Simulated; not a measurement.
# O6Ba2MoFe, a composed functional: a self-consistent calculation at fixed positions

Program: an electronic-structure code (development build), plane waves with its own PAW datasets. The cell is a known structure type with other elements put in, at an estimated volume. It was generated, and needn't be a real material.

## Input

Lengths are in Å, energies in eV and positions fractional. Keys for the starting density, mixing and convergence are left out.

```yaml
crystal:
  lattice:
    - [0.0, 4.129701, 4.129701]
    - [4.129701, 0.0, 4.129701]
    - [4.129701, 4.129701, 0.0]
  atoms:
    - { symbol: O, position: [0.736, 0.264, 0.264] }
    - { symbol: O, position: [0.264, 0.736, 0.264] }
    - { symbol: O, position: [0.264, 0.736, 0.736] }
    - { symbol: O, position: [0.736, 0.264, 0.736] }
    - { symbol: O, position: [0.264, 0.264, 0.736] }
    - { symbol: O, position: [0.736, 0.736, 0.264] }
    - { symbol: Ba, position: [0.25, 0.25, 0.25] }
    - { symbol: Ba, position: [0.75, 0.75, 0.75] }
    - { symbol: Mo, position: [0.5, 0.5, 0.5] }
    - { symbol: Fe, position: [0.0, 0.0, 0.0] }
kpoints:
  mp_grid: { grid: [4, 4, 4], shift: [0.0, 0.0, 0.0] }
magnetization:
  spin_polarized: false
scf:
  occupations: { method: fermi_dirac }
  lower_state_search: "off"
hamiltonian:
  pseudopotentials: { kind: paw }
  xc: { exchange: { rpw86: 0.31, slater: 0.69 }, correlation: pbe }
basis:
  ecutwfc: 420
```

## Result

- Free energy: -24235.4849 eV per cell, -2423.5485 eV per atom (its zero depends on the PAW datasets)
- Energy extrapolated to zero smearing: -24235.3958 eV per cell
- Valence electrons: 86
- k-points at the start of the run: 8
- Spin: not polarised

Electrons near each atom are the smooth valence density's integral over a sphere (radii in Å: O 0.95, Ba 1.40, Mo 1.40, Fe 1.40). The spheres may overlap, only waves up to 11 Å⁻¹ are summed, and the values aren't ionic charges.

| Atom | Electrons |
|---|---|
| O 1 | 5.61 |
| O 2 | 5.61 |
| O 3 | 5.61 |
| O 4 | 5.61 |
| O 5 | 5.61 |
| O 6 | 5.61 |
| Ba 7 | 7.35 |
| Ba 8 | 7.35 |
| Mo 9 | 13.54 |
| Fe 10 | 15.35 |

Long-wave Fourier components of the smooth valence density, as its integral over the cell times exp(-iG·r), in electrons:

| h k l | d, Å | Re | Im |
|---|---|---|---|
| 0 0 1 | 4.769 | 0.30 | 0.00 |
| 0 1 0 | 4.769 | 0.30 | 0.00 |
| 1 0 0 | 4.769 | 0.30 | 0.00 |
| 1 1 1 | 4.769 | 0.30 | 0.00 |
| 0 1 1 | 4.130 | 22.4 | 0.00 |
| 1 0 1 | 4.130 | 22.4 | 0.00 |
| 1 1 0 | 4.130 | 22.4 | 0.00 |
| 1 2 1 | 2.920 | 16.4 | 0.00 |
| 2 1 1 | 2.920 | 16.4 | 0.00 |
| 0 1 -1 | 2.920 | 16.4 | 0.00 |
| 1 0 -1 | 2.920 | 16.4 | 0.00 |
| 1 1 2 | 2.920 | 16.4 | 0.00 |
| 1 -1 0 | 2.920 | 16.4 | 0.00 |
| 0 1 2 | 2.490 | 4.72 | 0.00 |

This state isn't known to be the ground state.
